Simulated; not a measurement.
# K3Ge2As4, PBE: a self-consistent calculation at fixed positions

Program: an electronic-structure code (development build), plane waves with its own PAW datasets. The cell is a crystal's, with a point defect. It was generated, and needn't be a real material.

## Input

Lengths are in Å, energies in eV and positions fractional. Keys for the starting density, mixing and convergence are left out.

```yaml
crystal:
  lattice:
    - [-0.073756, 0.072346, 6.705122]
    - [6.567672, -3.631216, 3.238876]
    - [6.54633, 3.451358, -3.388597]
  atoms:
    - { symbol: K, position: [0.316501, 0.029016, 0.685714] }
    - { symbol: K, position: [0.68077, 0.983067, 0.326134] }
    - { symbol: K, position: [0.143328, 0.693406, 0.012602] }
    - { symbol: Ge, position: [0.278293, 0.47991, 0.524318] }
    - { symbol: Ge, position: [0.774756, 0.484229, 0.515207] }
    - { symbol: As, position: [0.324756, 0.788976, 0.405571] }
    - { symbol: As, position: [0.688597, 0.226079, 0.577333] }
    - { symbol: As, position: [0.192155, 0.435889, 0.773006] }
    - { symbol: As, position: [0.810638, 0.595224, 0.209472] }
kpoints:
  mp_grid: { grid: [4, 3, 3], shift: [0.0, 0.5, 0.5] }
magnetization:
  spin_polarized: false
scf:
  occupations: { method: fermi_dirac }
  lower_state_search: "off"
hamiltonian:
  pseudopotentials: { kind: paw }
  xc: pbe
basis:
  ecutwfc: 420
```

## Result

- Free energy: -32629.6834 eV per cell, -3625.5204 eV per atom (its zero depends on the PAW datasets)
- Energy extrapolated to zero smearing: -32629.5997 eV per cell
- Valence electrons: 115
- k-points at the start of the run: 19
- Spin: not polarised

Electrons near each atom are the smooth valence density's integral over a sphere (radii in Å: K 1.40, Ge 1.40, As 1.40). The spheres may overlap, only waves up to 11 Å⁻¹ are summed, and the values aren't ionic charges.

| Atom | Electrons |
|---|---|
| K 1 | 7.82 |
| K 2 | 7.83 |
| K 3 | 7.84 |
| Ge 4 | 13.01 |
| Ge 5 | 13.00 |
| As 6 | 13.93 |
| As 7 | 14.10 |
| As 8 | 14.12 |
| As 9 | 13.97 |

Long-wave Fourier components of the smooth valence density, as its integral over the cell times exp(-iG·r), in electrons:

| h k l | d, Å | Re | Im |
|---|---|---|---|
| 0 1 1 | 6.554 | 36.2 | 7.03 |
| 0 1 0 | 6.350 | -31.2 | 5.72 |
| 0 0 1 | 6.209 | -41.6 | 1.72 |
| 1 0 -1 | 6.022 | -5.48 | -6.52 |
| 1 1 0 | 5.915 | -2.95 | 6.77 |
| 1 0 0 | 4.943 | -2.94 | -4.99 |
| 1 1 -1 | 4.840 | -1.36 | 5.51 |
| 1 -1 -1 | 4.014 | 25.7 | -3.21 |
| 1 2 0 | 3.897 | 25.8 | -5.30 |
| 1 0 -2 | 3.889 | -21.9 | 2.41 |
| 1 1 1 | 3.882 | -26.3 | 5.97 |
| 0 2 1 | 3.774 | -21.5 | -4.09 |
| 1 -1 -2 | 3.698 | 5.02 | -0.95 |
| 0 1 2 | 3.685 | -25.6 | 8.80 |

This state isn't known to be the ground state.
